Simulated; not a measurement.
# Bi2O9PbNb2, a composed functional: a self-consistent calculation at fixed positions

Program: an electronic-structure code (development build), plane waves with its own PAW datasets. The cell is a slab in vacuum. It was generated, and needn't be a real material.

## Input

Lengths are in Å, energies in eV and positions fractional. Keys for the starting density, mixing and convergence are left out.

```yaml
crystal:
  lattice:
    - [3.841266, 0.0, 0.0]
    - [-1.892984, 12.891874, 0.0]
    - [0.0, 0.0, 20.31668322]
  atoms:
    - { symbol: Bi, position: [0.243923, 0.447218, 0.58162462] }
    - { symbol: Bi, position: [0.812286, 0.59986, 0.46944166] }
    - { symbol: O, position: [0.244041, 0.51308, 0.47793895] }
    - { symbol: O, position: [0.542988, 0.022917, 0.52618764] }
    - { symbol: Pb, position: [0.003041, 0.007228, 0.43009537] }
    - { symbol: O, position: [0.088187, 0.20096, 0.50804916] }
    - { symbol: O, position: [0.446577, 0.839229, 0.43919623] }
    - { symbol: Nb, position: [0.414841, 0.848148, 0.53768283] }
    - { symbol: Nb, position: [0.601417, 0.201522, 0.51447935] }
    - { symbol: O, position: [0.314175, 0.683269, 0.5561872] }
    - { symbol: O, position: [0.680002, 0.373422, 0.49419884] }
    - { symbol: O, position: [0.947108, 0.864052, 0.54428397] }
    - { symbol: O, position: [0.550627, 0.173806, 0.41837538] }
    - { symbol: O, position: [0.766931, 0.542585, 0.57367645] }
kpoints:
  mp_grid: { grid: [5, 2, 1], shift: [0.5, 0.5, 0.0] }
magnetization:
  spin_polarized: false
scf:
  occupations: { method: fermi_dirac }
  lower_state_search: "off"
hamiltonian:
  pseudopotentials: { kind: paw }
  xc:
    exchange: { pbe: { weight: 1.0, kappa: 1.123, mu: 0.133 } }
    correlation: { pbe: { weight: 1.0, beta: 0.0321 } }
efield:
  axis: 3
  dipole_correction: true
basis:
  ecutwfc: 420
```

## Result

- Free energy: -50430.4369 eV per cell, -3602.1741 eV per atom (its zero depends on the PAW datasets)
- Energy extrapolated to zero smearing: -50430.4365 eV per cell
- Valence electrons: 124
- k-points at the start of the run: 5
- Spin: not polarised

Electrons near each atom are the smooth valence density's integral over a sphere (radii in Å: Bi 1.40, O 0.95, Pb 1.40, Nb 1.40). The spheres may overlap, only waves up to 11 Å⁻¹ are summed, and the values aren't ionic charges.

| Atom | Electrons |
|---|---|
| Bi 1 | 12.62 |
| Bi 2 | 12.63 |
| O 3 | 5.60 |
| O 4 | 5.52 |
| Pb 5 | 11.69 |
| O 6 | 5.76 |
| O 7 | 5.50 |
| Nb 8 | 11.64 |
| Nb 9 | 11.61 |
| O 10 | 5.45 |
| O 11 | 5.41 |
| O 12 | 5.77 |
| O 13 | 5.47 |
| O 14 | 5.57 |

Long-wave Fourier components of the smooth valence density, as its integral over the cell times exp(-iG·r), in electrons:

| h k l | d, Å | Re | Im |
|---|---|---|---|
| 0 0 1 | 20.317 | -116 | 4.09 |
| 0 1 0 | 12.892 | -1.71 | 2.42 |
| 0 1 1 | 10.885 | -0.89 | -13.0 |
| 0 1 -1 | 10.885 | 3.31 | 8.42 |
| 0 0 2 | 10.158 | 94.5 | -7.23 |
| 0 1 2 | 7.979 | 3.71 | 19.0 |
| 0 1 -2 | 7.979 | -3.75 | -15.4 |
| 0 0 3 | 6.772 | -65.2 | 8.88 |
| 0 2 0 | 6.446 | 13.7 | -2.40 |
| 0 2 1 | 6.144 | -18.2 | 3.47 |
| 0 2 -1 | 6.144 | -4.94 | 1.83 |
| 0 1 3 | 5.995 | -5.68 | -17.3 |
| 0 1 -3 | 5.995 | 3.37 | 16.5 |
| 0 2 2 | 5.443 | 17.4 | -3.86 |

This state isn't known to be the ground state.
